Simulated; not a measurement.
# O8S4Sc8, PBE: a self-consistent calculation at fixed positions

Program: an electronic-structure code (development build), plane waves with its own PAW datasets. The cell is a slab in vacuum. It was generated, and needn't be a real material.

## Input

Lengths are in Å, energies in eV and positions fractional. Keys for the starting density, mixing and convergence are left out.

```yaml
crystal:
  lattice:
    - [13.011441, 0.0, 0.0]
    - [-0.580584, -3.395334, 0.0]
    - [0.0, 0.0, 13.439079]
  atoms:
    - { symbol: O, position: [0.016901, 0.708432, 0.187549] }
    - { symbol: O, position: [0.946022, 0.121005, 0.395628] }
    - { symbol: O, position: [0.518445, 0.948583, 0.16082] }
    - { symbol: O, position: [0.457221, 0.381477, 0.360269] }
    - { symbol: O, position: [0.416449, 0.446736, 0.052074] }
    - { symbol: O, position: [0.355017, 0.839603, 0.264309] }
    - { symbol: O, position: [0.928733, 0.709054, 0.023206] }
    - { symbol: O, position: [0.864208, 0.129282, 0.233425] }
    - { symbol: S, position: [0.203263, 0.284318, 0.154609] }
    - { symbol: S, position: [0.137454, 0.722064, 0.360467] }
    - { symbol: S, position: [0.739338, 0.101923, 0.052053] }
    - { symbol: S, position: [0.669929, 0.517913, 0.26448] }
    - { symbol: Sc, position: [0.842773, 0.62001, 0.148011] }
    - { symbol: Sc, position: [0.787987, 0.041779, 0.367095] }
    - { symbol: Sc, position: [0.350007, 0.909616, 0.110846] }
    - { symbol: Sc, position: [0.295069, 0.297298, 0.323004] }
    - { symbol: Sc, position: [0.578467, 0.504797, 0.092935] }
    - { symbol: Sc, position: [0.516222, 0.914205, 0.302253] }
    - { symbol: Sc, position: [0.088944, 0.802694, 0.056312] }
    - { symbol: Sc, position: [0.027475, 0.190496, 0.26907] }
kpoints:
  mp_grid: { grid: [2, 5, 1], shift: [0.0, 0.0, 0.0] }
magnetization:
  spin_polarized: false
scf:
  occupations: { method: fermi_dirac }
  lower_state_search: "off"
hamiltonian:
  pseudopotentials: { kind: paw }
  xc: pbe
basis:
  ecutwfc: 420
```

## Result

- Free energy: -25262.1674 eV per cell, -1263.1084 eV per atom (its zero depends on the PAW datasets)
- Energy extrapolated to zero smearing: -25262.1229 eV per cell
- Valence electrons: 160
- k-points at the start of the run: 6
- Spin: not polarised

Electrons near each atom are the smooth valence density's integral over a sphere (radii in Å: O 0.95, S 1.32, Sc 1.40). The spheres may overlap, only waves up to 11 Å⁻¹ are summed, and the values aren't ionic charges.

| Atom | Electrons |
|---|---|
| O 1 | 5.78 |
| O 2 | 5.56 |
| O 3 | 5.79 |
| O 4 | 5.70 |
| O 5 | 5.67 |
| O 6 | 5.79 |
| O 7 | 5.55 |
| O 8 | 5.76 |
| S 9 | 5.54 |
| S 10 | 5.38 |
| S 11 | 5.37 |
| S 12 | 5.49 |
| Sc 13 | 10.06 |
| Sc 14 | 9.73 |
| Sc 15 | 9.91 |
| Sc 16 | 9.87 |
| Sc 17 | 9.74 |
| Sc 18 | 10.27 |
| Sc 19 | 9.82 |
| Sc 20 | 10.22 |

Long-wave Fourier components of the smooth valence density, as its integral over the cell times exp(-iG·r), in electrons:

| h k l | d, Å | Re | Im |
|---|---|---|---|
| 0 0 1 | 13.439 | 29.7 | -113 |
| 1 0 0 | 12.825 | 1.52 | -0.12 |
| 1 0 1 | 9.278 | -2.87 | 1.93 |
| 1 0 -1 | 9.278 | 0.72 | -1.04 |
| 0 0 2 | 6.720 | -24.9 | -13.6 |
| 2 0 0 | 6.413 | 16.8 | 17.7 |
| 1 0 2 | 5.952 | 3.62 | 5.24 |
| 1 0 -2 | 5.952 | 2.20 | 0.89 |
| 2 0 1 | 5.787 | 19.4 | -12.2 |
| 2 0 -1 | 5.787 | -6.29 | 9.55 |
| 2 0 2 | 4.639 | -5.09 | -8.33 |
| 2 0 -2 | 4.639 | 1.65 | 0.45 |
| 0 0 3 | 4.480 | 22.3 | -21.2 |
| 3 0 0 | 4.275 | -2.64 | -5.57 |

This state isn't known to be the ground state.
